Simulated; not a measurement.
# Rb2Be2F12, a composed functional: a self-consistent calculation at fixed positions

Program: an electronic-structure code (development build), plane waves with its own PAW datasets. The cell is a known structure type with other elements put in, at an estimated volume. It was generated, and needn't be a real material.

## Input

Lengths are in Å, energies in eV and positions fractional. Keys for the starting density, mixing and convergence are left out.

```yaml
crystal:
  lattice:
    - [3.812216, 5.695848, 0.0]
    - [3.812216, -5.695848, 0.0]
    - [0.0, 0.0, -5.552138]
  atoms:
    - { symbol: Rb, position: [0.25, 0.75, 0.5468] }
    - { symbol: Rb, position: [0.75, 0.25, 0.4532] }
    - { symbol: Be, position: [0.5, 0.0, 0.0] }
    - { symbol: Be, position: [0.0, 0.5, 0.0] }
    - { symbol: F, position: [0.4294, 0.5706, 0.8541] }
    - { symbol: F, position: [0.0706, 0.9294, 0.8541] }
    - { symbol: F, position: [0.5706, 0.4294, 0.1459] }
    - { symbol: F, position: [0.9294, 0.0706, 0.1459] }
    - { symbol: F, position: [0.6855, 0.9263, 0.7524] }
    - { symbol: F, position: [0.8145, 0.5737, 0.7524] }
    - { symbol: F, position: [0.9263, 0.6855, 0.2476] }
    - { symbol: F, position: [0.5737, 0.8145, 0.2476] }
    - { symbol: F, position: [0.3145, 0.0737, 0.2476] }
    - { symbol: F, position: [0.1855, 0.4263, 0.2476] }
    - { symbol: F, position: [0.0737, 0.3145, 0.7524] }
    - { symbol: F, position: [0.4263, 0.1855, 0.7524] }
kpoints:
  mp_grid: { grid: [3, 3, 3], shift: [0.5, 0.5, 0.0] }
magnetization:
  spin_polarized: false
scf:
  occupations: { method: fermi_dirac }
  lower_state_search: "off"
hamiltonian:
  pseudopotentials: { kind: paw }
  xc: { exchange: r2scan, correlation: pbesol }
basis:
  ecutwfc: 500
```

## Result

- Free energy: -16471.3180 eV per cell, -1029.4574 eV per atom (its zero depends on the PAW datasets)
- Energy extrapolated to zero smearing: -16470.8613 eV per cell
- Valence electrons: 106
- k-points at the start of the run: 8
- Spin: not polarised

Electrons near each atom are the smooth valence density's integral over a sphere (radii in Å: Rb 1.40, Be 1.31, F 0.96). The spheres may overlap, only waves up to 11 Å⁻¹ are summed, and the values aren't ionic charges.

| Atom | Electrons |
|---|---|
| Rb 1 | 7.52 |
| Rb 2 | 7.52 |
| Be 3 | 1.08 |
| Be 4 | 1.08 |
| F 5 | 6.39 |
| F 6 | 6.39 |
| F 7 | 6.39 |
| F 8 | 6.39 |
| F 9 | 6.54 |
| F 10 | 6.54 |
| F 11 | 6.54 |
| F 12 | 6.54 |
| F 13 | 6.54 |
| F 14 | 6.54 |
| F 15 | 6.54 |
| F 16 | 6.54 |

Long-wave Fourier components of the smooth valence density, as its integral over the cell times exp(-iG·r), in electrons:

| h k l | d, Å | Re | Im |
|---|---|---|---|
| 1 -1 0 | 5.696 | 4.01 | 0.00 |
| 0 0 1 | 5.552 | 5.34 | 0.00 |
| 0 1 1 | 4.176 | 0.07 | 0.00 |
| 0 1 -1 | 4.176 | -0.07 | 0.00 |
| 1 0 1 | 4.176 | -0.07 | 0.00 |
| 1 0 -1 | 4.176 | 0.07 | 0.00 |
| 1 -1 1 | 3.976 | 19.0 | 0.00 |
| 1 -1 -1 | 3.976 | 19.0 | 0.00 |
| 1 1 0 | 3.812 | -3.57 | 0.00 |
| 0 2 0 | 3.168 | 3.80 | 0.00 |
| 2 0 0 | 3.168 | 3.80 | 0.00 |
| 1 1 1 | 3.143 | 3.65 | 0.00 |
| 1 1 -1 | 3.143 | 3.65 | 0.00 |
| 1 -2 1 | 2.899 | 2.67 | 0.00 |

This state isn't known to be the ground state.
